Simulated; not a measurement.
# Rh2Sm2, r2SCAN +U: a self-consistent calculation at fixed positions

Program: an electronic-structure code (development build), plane waves with its own PAW datasets. The cell is strained, with displaced atoms. It was generated, and needn't be a real material.

## Input

Lengths are in Å, energies in eV and positions fractional. Keys for the starting density, mixing and convergence are left out.

```yaml
crystal:
  lattice:
    - [3.538522, 0.065342, -3.480394]
    - [0.027504, 3.329639, -0.037838]
    - [3.470255, -0.010335, 3.412126]
  atoms:
    - { symbol: Rh, position: [0.014813, 0.989777, 0.982742] }
    - { symbol: Rh, position: [0.491748, 0.009982, 0.487719] }
    - { symbol: Sm, position: [0.013886, 0.476532, 0.4822] }
    - { symbol: Sm, position: [0.482529, 0.509248, 0.985413] }
kpoints:
  mp_grid: { grid: [4, 5, 4], shift: [0.5, 0.0, 0.0] }
magnetization:
  spin_polarized: false
scf:
  occupations: { method: fermi_dirac, width: 0.0896 }
hamiltonian:
  pseudopotentials: { kind: paw }
  xc: r2scan
  hubbard:
    projectors: all-electron-ortho-atomic
    sites: [{ species: Sm, l: f, u_eff: 5.07 }]
basis:
  ecutwfc: 500
```

## Result

- Free energy: -29336.4665 eV per cell, -7334.1166 eV per atom (its zero depends on the PAW datasets)
- Energy extrapolated to zero smearing: -29336.3927 eV per cell
- Valence electrons: 66
- k-points at the start of the run: 40
- Spin: not polarised

Electrons near each atom are the smooth valence density's integral over a sphere (radii in Å: Rh 1.40, Sm 1.40). The spheres may overlap, only waves up to 11 Å⁻¹ are summed, and the values aren't ionic charges.

| Atom | Electrons |
|---|---|
| Rh 1 | 16.31 |
| Rh 2 | 16.31 |
| Sm 3 | 13.97 |
| Sm 4 | 13.97 |

Eigenvalues of the Hubbard occupation matrices (for one spin):

- Sm 3 4f: 0.01 0.01 0.01 0.01 0.89 0.97 0.98
- Sm 4 4f: 0.01 0.01 0.01 0.01 0.88 0.97 0.97

Long-wave Fourier components of the smooth valence density, as the integral over the cell of the density times exp(-iG·r), in electrons:

| h k l | d, Å | Re | Im |
|---|---|---|---|
| 1 0 0 | 4.961 | -0.02 | -4.53 |
| 0 0 1 | 4.866 | -0.02 | 0.20 |
| 1 0 1 | 3.503 | 4.29 | -0.51 |
| 1 0 -1 | 3.445 | 4.13 | -0.93 |
| 0 1 0 | 3.329 | 4.20 | -0.84 |
| 1 1 0 | 2.800 | 0.00 | -0.27 |
| 0 1 -1 | 2.753 | 0.18 | 2.44 |
| 0 1 1 | 2.741 | -0.41 | 3.34 |
| 1 -1 0 | 2.730 | 0.05 | 0.48 |
| 2 0 0 | 2.481 | 31.6 | -0.42 |
| 0 0 2 | 2.433 | 30.7 | 6.01 |
| 1 1 1 | 2.432 | 31.1 | 3.44 |
| 1 1 -1 | 2.421 | 31.0 | -2.58 |
| 1 -1 1 | 2.394 | 30.2 | 2.12 |

This state isn't known to be the ground state. Spin polarisation was switched off, and a magnetic state may lie much lower.
